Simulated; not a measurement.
# CdEr, r2SCAN: a self-consistent calculation at fixed positions

Program: an electronic-structure code (development build), plane waves with its own PAW datasets. The cell is a known structure type with other elements put in, then strained and with its atoms displaced. It was generated, and needn't be a real material.

## Input

Lengths are in Å, energies in eV and positions fractional. Keys for the starting density, mixing and convergence are left out.

```yaml
crystal:
  lattice:
    - [3.697574, 0.007113, 0.034189]
    - [0.007113, 3.697592, 0.000772]
    - [0.034189, 0.000772, 3.69014]
  atoms:
    - { symbol: Cd, position: [0.98562, 0.972004, 0.005644] }
    - { symbol: Er, position: [0.497387, 0.512385, 0.504237] }
kpoints:
  mp_grid: { grid: [5, 5, 5], shift: [0.5, 0.5, 0.0] }
magnetization:
  spin_polarized: false
scf:
  occupations: { method: fermi_dirac }
  lower_state_search: standard
hamiltonian:
  pseudopotentials: { kind: paw }
  xc: r2scan
basis:
  ecutwfc: 500
```

## Result

- Free energy: -20365.6792 eV per cell, -10182.8396 eV per atom (its zero depends on the PAW datasets)
- Energy extrapolated to zero smearing: -20365.4953 eV per cell
- Valence electrons: 42
- k-points at the start of the run: 63
- Spin: not polarised

Electrons near each atom are the smooth valence density's integral over a sphere (radii in Å: Cd 1.40, Er 1.40). The spheres may overlap, only waves up to 11 Å⁻¹ are summed, and the values aren't ionic charges.

| Atom | Electrons |
|---|---|
| Cd 1 | 18.87 |
| Er 2 | 19.97 |

Long-wave Fourier components of the smooth valence density, as the integral over the cell of the density times exp(-iG·r), in electrons:

| h k l | d, Å | Re | Im |
|---|---|---|---|
| 0 1 0 | 3.698 | -1.26 | 3.95 |
| 1 0 0 | 3.697 | -1.14 | 1.11 |
| 0 0 1 | 3.690 | -1.07 | -0.11 |
| 1 0 1 | 2.636 | 25.5 | 0.53 |
| 1 1 0 | 2.619 | 24.9 | 2.39 |
| 0 1 1 | 2.612 | 25.1 | 0.32 |
| 0 1 -1 | 2.611 | 25.0 | 1.87 |
| 1 -1 0 | 2.609 | 25.2 | 0.20 |
| 1 0 -1 | 2.588 | 25.0 | 2.07 |
| 1 1 1 | 2.150 | -1.48 | 3.27 |
| 1 -1 1 | 2.143 | -1.30 | -1.96 |
| 1 1 -1 | 2.123 | -1.69 | 3.31 |
| 1 -1 -1 | 2.118 | -1.18 | -1.82 |
| 0 2 0 | 1.849 | 17.0 | 1.42 |

This state isn't known to be the ground state. Spin polarisation was switched off, and a magnetic state may lie much lower.
